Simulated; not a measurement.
# As6AuO2, PBE: a self-consistent calculation at fixed positions

Program: an electronic-structure code (development build), plane waves with its own PAW datasets. The cell is a known structure type with other elements put in, at an estimated volume. It was generated, and needn't be a real material.

## Input

Lengths are in Å, energies in eV and positions fractional. Keys for the starting density, mixing and convergence are left out.

```yaml
crystal:
  lattice:
    - [5.874325, 0.0, 0.0]
    - [-1.234744, 5.77334, 0.0]
    - [-0.071826, -1.211925, 5.8309]
  atoms:
    - { symbol: As, position: [0.0836, 0.7671, 0.6794] }
    - { symbol: As, position: [0.9164, 0.2329, 0.3206] }
    - { symbol: As, position: [0.3057, 0.9531, 0.2026] }
    - { symbol: As, position: [0.6943, 0.0469, 0.7974] }
    - { symbol: Au, position: [0.0, 0.0, 0.0] }
    - { symbol: O, position: [0.5392, 0.4276, 0.5536] }
    - { symbol: O, position: [0.4608, 0.5724, 0.4464] }
    - { symbol: As, position: [0.2282, 0.3219, 0.9101] }
    - { symbol: As, position: [0.7718, 0.6781, 0.0899] }
kpoints:
  mp_grid: { grid: [3, 3, 3], shift: [0.5, 0.5, 0.5] }
magnetization:
  spin_polarized: false
scf:
  occupations: { method: gaussian, width: 0.0419 }
  lower_state_search: "off"
hamiltonian:
  pseudopotentials: { kind: paw }
  xc: pbe
basis:
  ecutwfc: 420
```

## Result

- Free energy: -43405.4840 eV per cell, -4822.8316 eV per atom (its zero depends on the PAW datasets)
- Energy extrapolated to zero smearing: -43405.4804 eV per cell
- Valence electrons: 121
- k-points at the start of the run: 14
- Spin: not polarised

Electrons near each atom are the smooth valence density's integral over a sphere (radii in Å: As 1.40, Au 1.40, O 0.95). The spheres may overlap, only waves up to 11 Å⁻¹ are summed, and the values aren't ionic charges.

| Atom | Electrons |
|---|---|
| As 1 | 13.90 |
| As 2 | 13.90 |
| As 3 | 13.91 |
| As 4 | 13.91 |
| Au 5 | 19.16 |
| O 6 | 5.68 |
| O 7 | 5.68 |
| As 8 | 13.90 |
| As 9 | 13.90 |

Long-wave Fourier components of the smooth valence density, as its integral over the cell times exp(-iG·r), in electrons:

| h k l | d, Å | Re | Im |
|---|---|---|---|
| 0 0 1 | 5.831 | 24.7 | 0.00 |
| 1 0 0 | 5.736 | 23.0 | 0.00 |
| 0 1 0 | 5.652 | 22.8 | 0.00 |
| 0 1 -1 | 4.547 | 22.4 | 0.00 |
| 1 -1 0 | 4.546 | 18.6 | 0.00 |
| 1 0 -1 | 4.207 | 14.1 | 0.00 |
| 1 0 1 | 3.980 | 16.0 | 0.00 |
| 1 -1 1 | 3.813 | 19.5 | 0.00 |
| 0 1 1 | 3.700 | 17.0 | 0.00 |
| 1 1 0 | 3.651 | 13.5 | 0.00 |
| 1 -1 -1 | 3.394 | 24.2 | 0.00 |
| 1 1 -1 | 3.357 | 21.4 | 0.00 |
| 0 0 2 | 2.915 | -2.30 | 0.00 |
| 1 1 1 | 2.886 | -53.6 | 0.00 |

This state isn't known to be the ground state.
